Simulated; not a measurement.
# O6Y3Mn, a composed functional: a self-consistent calculation at fixed positions

Program: an electronic-structure code (development build), plane waves with its own PAW datasets. The system is an isolated atom, molecule or cluster in a periodic box.

## Input

Lengths are in Å, energies in eV and positions fractional. Keys for the starting density, mixing and convergence are left out.

```yaml
crystal:
  lattice:
    - [10.847586, 0.0, 0.0]
    - [0.0, 11.629218, 0.0]
    - [0.0, 0.0, 12.779251]
  atoms:
    - { symbol: O, position: [0.418319657, 0.549943105, 0.431945046] }
    - { symbol: "Y", position: [0.377914367, 0.432029075, 0.282837521] }
    - { symbol: "Y", position: [0.375841779, 0.428164382, 0.570287614] }
    - { symbol: "Y", position: [0.631583812, 0.561548749, 0.431921587] }
    - { symbol: Mn, position: [0.331213899, 0.688926342, 0.434909988], spin: 4.5 }
    - { symbol: O, position: [0.592717284, 0.443369979, 0.281148815] }
    - { symbol: O, position: [0.596313105, 0.437936323, 0.571976076] }
    - { symbol: O, position: [0.420767377, 0.542750243, 0.718851185] }
    - { symbol: O, position: [0.341431976, 0.308952073, 0.426469023] }
    - { symbol: O, position: [0.668786101, 0.691047927, 0.287597617] }
kpoints:
  mp_grid: { grid: [1, 1, 1], shift: [0.0, 0.0, 0.0] }
magnetization:
  spin_polarized: true
scf:
  occupations: { method: fermi_dirac, width: 0.0343 }
hamiltonian:
  pseudopotentials: { kind: paw }
  xc: { exchange: r2scan, correlation: pbesol }
basis:
  ecutwfc: 500
```

## Result

- Free energy: -18921.2241 eV per cell, -1892.1224 eV per atom (its zero depends on the PAW datasets)
- Energy extrapolated to zero smearing: -18921.2241 eV per cell
- Valence electrons: 84
- k-points at the start of the run: 1
- Spin: collinear
- Total spin moment of the cell: about 8.0 μB

Electrons near each atom are the smooth valence density's integral over a sphere (radii in Å: O 0.95, Y 1.40, Mn 1.40). The spheres may overlap, only waves up to 11 Å⁻¹ are summed, and the values aren't ionic charges. The spin moments are the program's own, from other spheres that don't overlap.

| Atom | Electrons | Spin moment, μB |
|---|---|---|
| O 1 | 5.78 | 0.11 |
| Y 2 | 8.73 | 0.00 |
| Y 3 | 8.74 | -0.02 |
| Y 4 | 8.71 | -0.01 |
| Mn 5 | 13.97 | 3.88 |
| O 6 | 5.51 | 0.08 |
| O 7 | 5.53 | 0.15 |
| O 8 | 5.35 | 0.91 |
| O 9 | 5.54 | 0.01 |
| O 10 | 5.34 | 0.93 |

Long-wave Fourier components of the smooth valence density, as its integral over the cell times exp(-iG·r), in electrons:

| h k l | d, Å | Re | Im |
|---|---|---|---|
| 0 0 1 | 12.779 | -54.0 | -24.0 |
| 0 1 0 | 11.629 | -60.0 | 7.49 |
| 1 0 0 | 10.848 | -55.2 | -17.3 |
| 0 1 1 | 8.601 | 42.7 | 7.24 |
| 0 1 -1 | 8.601 | 31.5 | -19.0 |
| 1 0 1 | 8.270 | 35.3 | 28.4 |
| 1 0 -1 | 8.270 | 33.6 | 2.17 |
| 1 1 0 | 7.932 | 40.1 | 6.75 |
| 1 -1 0 | 7.932 | 44.3 | 10.6 |
| 1 1 1 | 6.739 | -31.0 | -6.61 |
| 1 1 -1 | 6.739 | -23.9 | -0.67 |
| 1 -1 1 | 6.739 | -23.9 | -20.1 |
| 1 -1 -1 | 6.739 | -23.1 | 4.72 |
| 0 0 2 | 6.390 | 7.23 | 20.8 |

This state isn't known to be the ground state.
